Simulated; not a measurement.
# Bi4S4Br4, PBE: a self-consistent calculation at fixed positions

Program: an electronic-structure code (development build), plane waves with its own PAW datasets. The cell is strained, with displaced atoms. It was generated, and needn't be a real material.

## Input

Lengths are in Å, energies in eV and positions fractional. Keys for the starting density, mixing and convergence are left out.

```yaml
crystal:
  lattice:
    - [7.937242, 0.232969, -0.323106]
    - [0.28177, 9.796818, -0.227296]
    - [-0.161553, -0.093964, 4.042562]
  atoms:
    - { symbol: Bi, position: [0.11509, 0.162769, 0.301867] }
    - { symbol: Bi, position: [0.832636, 0.86814, 0.823804] }
    - { symbol: Bi, position: [0.692601, 0.386906, 0.279964] }
    - { symbol: Bi, position: [0.342279, 0.648574, 0.782279] }
    - { symbol: S, position: [0.805938, 0.061874, 0.223253] }
    - { symbol: S, position: [0.229654, 0.94252, 0.751039] }
    - { symbol: S, position: [0.309099, 0.4557, 0.239632] }
    - { symbol: S, position: [0.703565, 0.499695, 0.718918] }
    - { symbol: Br, position: [0.480476, 0.807596, 0.289727] }
    - { symbol: Br, position: [0.491815, 0.184598, 0.819383] }
    - { symbol: Br, position: [0.015704, 0.71297, 0.229923] }
    - { symbol: Br, position: [0.022279, 0.302917, 0.770185] }
kpoints:
  mp_grid: { grid: [3, 2, 5], shift: [0.0, 0.0, 0.5] }
magnetization:
  spin_polarized: false
scf:
  occupations: { method: fermi_dirac }
  lower_state_search: "off"
hamiltonian:
  pseudopotentials: { kind: paw }
  xc: pbe
basis:
  ecutwfc: 420
```

## Result

- Free energy: -64325.6453 eV per cell, -5360.4704 eV per atom (its zero depends on the PAW datasets)
- Energy extrapolated to zero smearing: -64325.6340 eV per cell
- Valence electrons: 112
- k-points at the start of the run: 16
- Spin: not polarised

Electrons near each atom are the smooth valence density's integral over a sphere (radii in Å: Bi 1.40, S 1.32, Br 1.40). The spheres may overlap, only waves up to 11 Å⁻¹ are summed, and the values aren't ionic charges.

| Atom | Electrons |
|---|---|
| Bi 1 | 12.77 |
| Bi 2 | 12.71 |
| Bi 3 | 13.10 |
| Bi 4 | 12.62 |
| S 5 | 5.31 |
| S 6 | 5.11 |
| S 7 | 5.19 |
| S 8 | 5.82 |
| Br 9 | 6.10 |
| Br 10 | 6.02 |
| Br 11 | 6.13 |
| Br 12 | 6.32 |

Long-wave Fourier components of the smooth valence density, as its integral over the cell times exp(-iG·r), in electrons:

| h k l | d, Å | Re | Im |
|---|---|---|---|
| 0 1 0 | 9.777 | -1.37 | -0.96 |
| 1 0 0 | 7.909 | 3.43 | 1.27 |
| 1 1 0 | 6.322 | 17.9 | -5.91 |
| 1 -1 0 | 5.989 | 10.9 | 5.31 |
| 0 2 0 | 4.889 | -8.51 | 4.20 |
| 1 2 0 | 4.265 | -30.3 | 7.84 |
| 1 -2 0 | 4.059 | 20.0 | 8.03 |
| 0 0 1 | 4.030 | 3.41 | -0.81 |
| 2 0 0 | 3.954 | -11.2 | 2.71 |
| 0 1 -1 | 3.783 | 19.4 | 3.36 |
| 2 1 0 | 3.739 | -18.5 | -0.16 |
| 1 0 -1 | 3.711 | -3.10 | 6.56 |
| 0 1 1 | 3.671 | -13.9 | 7.80 |
| 2 -1 0 | 3.597 | 29.0 | 4.20 |

This state isn't known to be the ground state.
